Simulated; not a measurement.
# Ag8S4, a composed functional: a self-consistent calculation at fixed positions

Program: an electronic-structure code (development build), plane waves with its own PAW datasets. The cell matches entry 9000253 of the Crystallography Open Database, at 1.030 times its volume per atom.

## Input

Lengths are in Å, energies in eV and positions fractional. Keys for the starting density, mixing and convergence are left out.

```yaml
crystal:
  lattice:
    - [4.27131457, 0.0, 0.0]
    - [0.0, 7.00035027, 0.0]
    - [-1.32562253, 0.0, 7.82923174]
  atoms:
    - { symbol: Ag, position: [0.285, 0.32, 0.435] }
    - { symbol: Ag, position: [0.215, 0.82, 0.065] }
    - { symbol: Ag, position: [0.715, 0.68, 0.565] }
    - { symbol: Ag, position: [0.785, 0.18, 0.935] }
    - { symbol: Ag, position: [0.758, 0.015, 0.305] }
    - { symbol: Ag, position: [0.742, 0.515, 0.195] }
    - { symbol: Ag, position: [0.242, 0.985, 0.695] }
    - { symbol: Ag, position: [0.258, 0.485, 0.805] }
    - { symbol: S, position: [0.359, 0.239, 0.134] }
    - { symbol: S, position: [0.141, 0.739, 0.366] }
    - { symbol: S, position: [0.641, 0.761, 0.866] }
    - { symbol: S, position: [0.859, 0.261, 0.634] }
kpoints:
  mp_grid: { grid: [4, 3, 3], shift: [0.0, 0.0, 0.0] }
magnetization:
  spin_polarized: false
scf:
  occupations: { method: fermi_dirac, width: 0.0351 }
  lower_state_search: "off"
hamiltonian:
  pseudopotentials: { kind: paw }
  xc:
    exchange: { pbe: { weight: 1.0, kappa: 0.903, mu: 0.1129 } }
    correlation: lda
basis:
  ecutwfc: 420
```

## Result

- Free energy: -64052.8645 eV per cell, -5337.7387 eV per atom (its zero depends on the PAW datasets)
- Energy extrapolated to zero smearing: -64052.8645 eV per cell
- Valence electrons: 176
- k-points at the start of the run: 14
- Spin: not polarised

Electrons near each atom are the smooth valence density's integral over a sphere (radii in Å: Ag 1.40, S 1.32). The spheres may overlap, only waves up to 11 Å⁻¹ are summed, and the values aren't ionic charges.

| Atom | Electrons |
|---|---|
| Ag 1 | 18.00 |
| Ag 2 | 18.00 |
| Ag 3 | 18.00 |
| Ag 4 | 18.00 |
| Ag 5 | 17.99 |
| Ag 6 | 17.99 |
| Ag 7 | 17.99 |
| Ag 8 | 17.99 |
| S 9 | 5.33 |
| S 10 | 5.33 |
| S 11 | 5.33 |
| S 12 | 5.33 |

Long-wave Fourier components of the smooth valence density, as its integral over the cell times exp(-iG·r), in electrons:

| h k l | d, Å | Re | Im |
|---|---|---|---|
| 0 1 1 | 5.218 | 4.36 | 0.00 |
| 0 1 -1 | 5.218 | 4.36 | 0.00 |
| 1 0 -1 | 3.998 | -19.6 | 0.00 |
| 0 0 2 | 3.915 | -6.81 | 0.00 |
| 1 1 0 | 3.609 | 7.47 | 0.00 |
| 1 -1 0 | 3.609 | 7.47 | 0.00 |
| 0 2 0 | 3.500 | 6.20 | 0.00 |
| 1 0 1 | 3.475 | 27.7 | 0.00 |
| 1 1 -1 | 3.471 | 26.3 | 0.00 |
| 1 -1 -1 | 3.471 | -26.3 | 0.00 |
| 0 1 2 | 3.417 | 26.9 | 0.00 |
| 0 1 -2 | 3.417 | -26.9 | 0.00 |
| 0 2 1 | 3.195 | 5.68 | 0.00 |
| 0 2 -1 | 3.195 | -5.68 | 0.00 |

This state isn't known to be the ground state.
